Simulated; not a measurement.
# Cs2Se6Tb2Zn2, a composed functional: a self-consistent calculation at fixed positions

Program: an electronic-structure code (development build), plane waves with its own PAW datasets. The cell is a slab in vacuum. It was generated, and needn't be a real material.

## Input

Lengths are in Å, energies in eV and positions fractional. Keys for the starting density, mixing and convergence are left out.

```yaml
crystal:
  lattice:
    - [10.075564, 0.0, 0.0]
    - [-0.114676, 10.904751, 0.0]
    - [0.0, 0.0, 20.18356056]
  atoms:
    - { symbol: Cs, position: [0.61261, 0.74855, 0.46044755] }
    - { symbol: Cs, position: [0.714239, 0.275011, 0.56701467] }
    - { symbol: Se, position: [0.948093, 0.729942, 0.45703311] }
    - { symbol: Se, position: [0.3244, 0.248578, 0.56647099] }
    - { symbol: Tb, position: [0.013966, 0.016442, 0.42113481] }
    - { symbol: Tb, position: [0.008703, 0.521334, 0.43686571] }
    - { symbol: Se, position: [0.27967, 0.956911, 0.44597193] }
    - { symbol: Se, position: [0.97731, 0.449244, 0.57886519] }
    - { symbol: Se, position: [0.999635, 0.082026, 0.57275568] }
    - { symbol: Se, position: [0.305696, 0.567524, 0.44249167] }
    - { symbol: Zn, position: [0.19278, 0.739814, 0.49166836] }
    - { symbol: Zn, position: [0.098212, 0.254031, 0.54231696] }
kpoints:
  mp_grid: { grid: [2, 2, 1], shift: [0.0, 0.0, 0.0] }
magnetization:
  spin_polarized: false
scf:
  occupations: { method: fermi_dirac }
  lower_state_search: "off"
hamiltonian:
  pseudopotentials: { kind: paw }
  xc:
    exchange: { pbe: { weight: 1.0, kappa: 0.958, mu: 0.1241 } }
    correlation: pbe
efield:
  axis: 3
  dipole_correction: true
  amplitude: -0.199
basis:
  ecutwfc: 420
```

## Result

- Free energy: -69866.6068 eV per cell, -5822.2172 eV per atom (its zero depends on the PAW datasets)
- Energy extrapolated to zero smearing: -69865.5894 eV per cell
- Valence electrons: 176
- k-points at the start of the run: 4
- Spin: not polarised

Electrons near each atom are the smooth valence density's integral over a sphere (radii in Å: Cs 1.40, Se 1.40, Tb 1.40, Zn 1.40). The spheres may overlap, only waves up to 11 Å⁻¹ are summed, and the values aren't ionic charges.

| Atom | Electrons |
|---|---|
| Cs 1 | 6.68 |
| Cs 2 | 6.69 |
| Se 3 | 15.19 |
| Se 4 | 14.80 |
| Tb 5 | 16.81 |
| Tb 6 | 16.99 |
| Se 7 | 14.86 |
| Se 8 | 14.89 |
| Se 9 | 14.99 |
| Se 10 | 14.90 |
| Zn 11 | 11.05 |
| Zn 12 | 11.47 |

Long-wave Fourier components of the smooth valence density, as its integral over the cell times exp(-iG·r), in electrons:

| h k l | d, Å | Re | Im |
|---|---|---|---|
| 0 0 1 | 20.184 | -161 | -5.89 |
| 0 1 0 | 10.905 | -4.63 | -1.41 |
| 0 0 2 | 10.092 | 121 | 11.7 |
| 1 0 0 | 10.075 | 71.5 | -44.2 |
| 0 1 1 | 9.594 | 33.3 | -3.41 |
| 0 1 -1 | 9.594 | -24.0 | 1.67 |
| 1 0 1 | 9.014 | -70.9 | 40.0 |
| 1 0 -1 | 9.014 | -58.3 | 43.1 |
| 1 -1 0 | 7.439 | 0.49 | -2.67 |
| 0 1 2 | 7.407 | -56.0 | 10.4 |
| 0 1 -2 | 7.407 | 46.6 | 3.31 |
| 1 1 0 | 7.362 | -2.76 | -7.25 |
| 1 0 2 | 7.130 | 57.0 | -31.2 |
| 1 0 -2 | 7.130 | 35.0 | -37.2 |

This state isn't known to be the ground state.
